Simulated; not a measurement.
# Cd4P6Cl2, a composed functional: a self-consistent calculation at fixed positions

Program: an electronic-structure code (development build), plane waves with its own PAW datasets. The cell is strained, with displaced atoms. It was generated, and needn't be a real material.

## Input

Lengths are in Å, energies in eV and positions fractional. Keys for the starting density, mixing and convergence are left out.

```yaml
crystal:
  lattice:
    - [3.901565, 4.549379, 0.039192]
    - [3.936799, -4.580633, -0.060702]
    - [1.412305, -0.088057, -7.284443]
  atoms:
    - { symbol: Cd, position: [0.12699, 0.831577, 0.973995] }
    - { symbol: Cd, position: [0.865744, 0.157277, 0.517203] }
    - { symbol: Cd, position: [0.659487, 0.334799, 0.936326] }
    - { symbol: Cd, position: [0.351868, 0.622113, 0.42081] }
    - { symbol: P, position: [0.161381, 0.062136, 0.70103] }
    - { symbol: P, position: [0.05292, 0.147207, 0.198577] }
    - { symbol: P, position: [0.025047, 0.449918, 0.973849] }
    - { symbol: P, position: [0.462972, 0.029418, 0.478435] }
    - { symbol: P, position: [0.432993, 0.333727, 0.222332] }
    - { symbol: P, position: [0.294556, 0.392858, 0.736193] }
    - { symbol: Cl, position: [0.577056, 0.922918, 0.993499] }
    - { symbol: Cl, position: [0.958559, 0.62114, 0.493027] }
kpoints:
  mp_grid: { grid: [3, 3, 3], shift: [0.0, 0.5, 0.5] }
magnetization:
  spin_polarized: false
scf:
  occupations: { method: fermi_dirac }
  lower_state_search: "off"
hamiltonian:
  pseudopotentials: { kind: paw }
  xc: { exchange: { slater: 0.55, pbe: 0.45 }, correlation: lyp }
basis:
  ecutwfc: 420
```

## Result

- Free energy: -39079.0410 eV per cell, -3256.5868 eV per atom (its zero depends on the PAW datasets)
- Energy extrapolated to zero smearing: -39079.0404 eV per cell
- Valence electrons: 124
- k-points at the start of the run: 14
- Spin: not polarised

Electrons near each atom are the smooth valence density's integral over a sphere (radii in Å: Cd 1.40, P 1.39, Cl 1.28). The spheres may overlap, only waves up to 11 Å⁻¹ are summed, and the values aren't ionic charges.

| Atom | Electrons |
|---|---|
| Cd 1 | 19.03 |
| Cd 2 | 18.89 |
| Cd 3 | 19.06 |
| Cd 4 | 18.95 |
| P 5 | 4.97 |
| P 6 | 4.43 |
| P 7 | 4.86 |
| P 8 | 4.44 |
| P 9 | 4.48 |
| P 10 | 4.71 |
| Cl 11 | 6.21 |
| Cl 12 | 6.23 |

Long-wave Fourier components of the smooth valence density, as its integral over the cell times exp(-iG·r), in electrons:

| h k l | d, Å | Re | Im |
|---|---|---|---|
| 0 0 1 | 7.279 | 1.03 | 3.55 |
| 0 1 0 | 5.892 | -1.36 | -7.54 |
| 1 0 0 | 5.872 | 5.60 | -5.59 |
| 0 1 1 | 4.992 | 12.1 | 6.68 |
| 1 0 1 | 4.900 | -10.5 | 8.21 |
| 1 -1 0 | 4.564 | -19.4 | 1.68 |
| 1 0 -1 | 4.299 | 5.22 | -3.09 |
| 0 1 -1 | 4.255 | -4.53 | -1.73 |
| 1 -1 -1 | 3.906 | -17.7 | -42.3 |
| 1 1 0 | 3.845 | 47.3 | 6.46 |
| 1 -1 1 | 3.829 | 7.67 | -47.9 |
| 1 1 1 | 3.708 | 0.96 | 3.25 |
| 0 0 2 | 3.640 | 52.2 | 23.0 |
| 0 1 2 | 3.349 | -4.12 | -9.05 |

This state isn't known to be the ground state.
